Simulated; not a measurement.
# Ti2S6, PBE: a self-consistent calculation at fixed positions

Program: an electronic-structure code (development build), plane waves with its own PAW datasets. The cell matches entry 1520546 of the Crystallography Open Database, at 1.040 times its volume per atom.

## Input

Lengths are in Å, energies in eV and positions fractional. Keys for the starting density, mixing and convergence are left out.

```yaml
crystal:
  lattice:
    - [5.013299, 0.0, 0.0]
    - [0.0, 3.423566, 0.0]
    - [-1.174938, 0.0, 8.785849]
  atoms:
    - { symbol: Ti, position: [0.2872, 0.25, 0.151], spin: 1, spin_axis: [-0.45931, -0.86602, -0.19758] }
    - { symbol: Ti, position: [0.7128, 0.75, 0.849], spin: 1, spin_axis: [0.31198, 0.2269, 0.92259] }
    - { symbol: S, position: [0.4614, 0.25, 0.6764] }
    - { symbol: S, position: [0.5386, 0.75, 0.3236] }
    - { symbol: S, position: [0.7601, 0.25, 0.0514] }
    - { symbol: S, position: [0.2399, 0.75, 0.9486] }
    - { symbol: S, position: [0.8883, 0.25, 0.673] }
    - { symbol: S, position: [0.1117, 0.75, 0.327] }
kpoints:
  mp_grid: { grid: [4, 5, 2], shift: [0.5, 0.0, 0.0] }
magnetization:
  noncollinear: true
  spin_orbit: false
scf:
  occupations: { method: fermi_dirac, width: 0.012 }
hamiltonian:
  pseudopotentials: { kind: paw }
  xc: pbe
basis:
  ecutwfc: 420
```

## Result

- Free energy: -10419.3332 eV per cell, -1302.4166 eV per atom (its zero depends on the PAW datasets)
- Energy extrapolated to zero smearing: -10419.3332 eV per cell
- Valence electrons: 60
- k-points at the start of the run: 12
- Spin: spinor wavefunctions, with every site's spin moment under 0.01 μB

Electrons near each atom are the smooth valence density's integral over a sphere (radii in Å: Ti 1.40, S 1.32). The spheres may overlap, only waves up to 11 Å⁻¹ are summed, and the values aren't ionic charges.

| Atom | Electrons |
|---|---|
| Ti 1 | 10.97 |
| Ti 2 | 10.97 |
| S 3 | 5.34 |
| S 4 | 5.34 |
| S 5 | 5.38 |
| S 6 | 5.38 |
| S 7 | 5.32 |
| S 8 | 5.32 |

Long-wave Fourier components of the smooth valence density, as its integral over the cell times exp(-iG·r), in electrons:

| h k l | d, Å | Re | Im |
|---|---|---|---|
| 0 0 1 | 8.786 | 13.4 | 0.00 |
| 1 0 0 | 4.969 | -5.73 | 0.00 |
| 1 0 -1 | 4.594 | 13.7 | 0.00 |
| 0 0 2 | 4.393 | -8.67 | 0.00 |
| 1 0 1 | 4.099 | -15.7 | 0.00 |
| 1 0 -2 | 3.532 | 11.3 | 0.00 |
| 0 1 1 | 3.190 | -4.17 | 0.00 |
| 0 1 -1 | 3.190 | 4.17 | 0.00 |
| 1 0 2 | 3.094 | -6.23 | 0.00 |
| 0 0 3 | 2.929 | -1.24 | 0.00 |
| 1 1 0 | 2.819 | -6.68 | 0.00 |
| 1 -1 0 | 2.819 | 6.68 | 0.00 |
| 1 1 -1 | 2.745 | -5.78 | 0.00 |
| 1 -1 -1 | 2.745 | 5.78 | 0.00 |

This state isn't known to be the ground state.
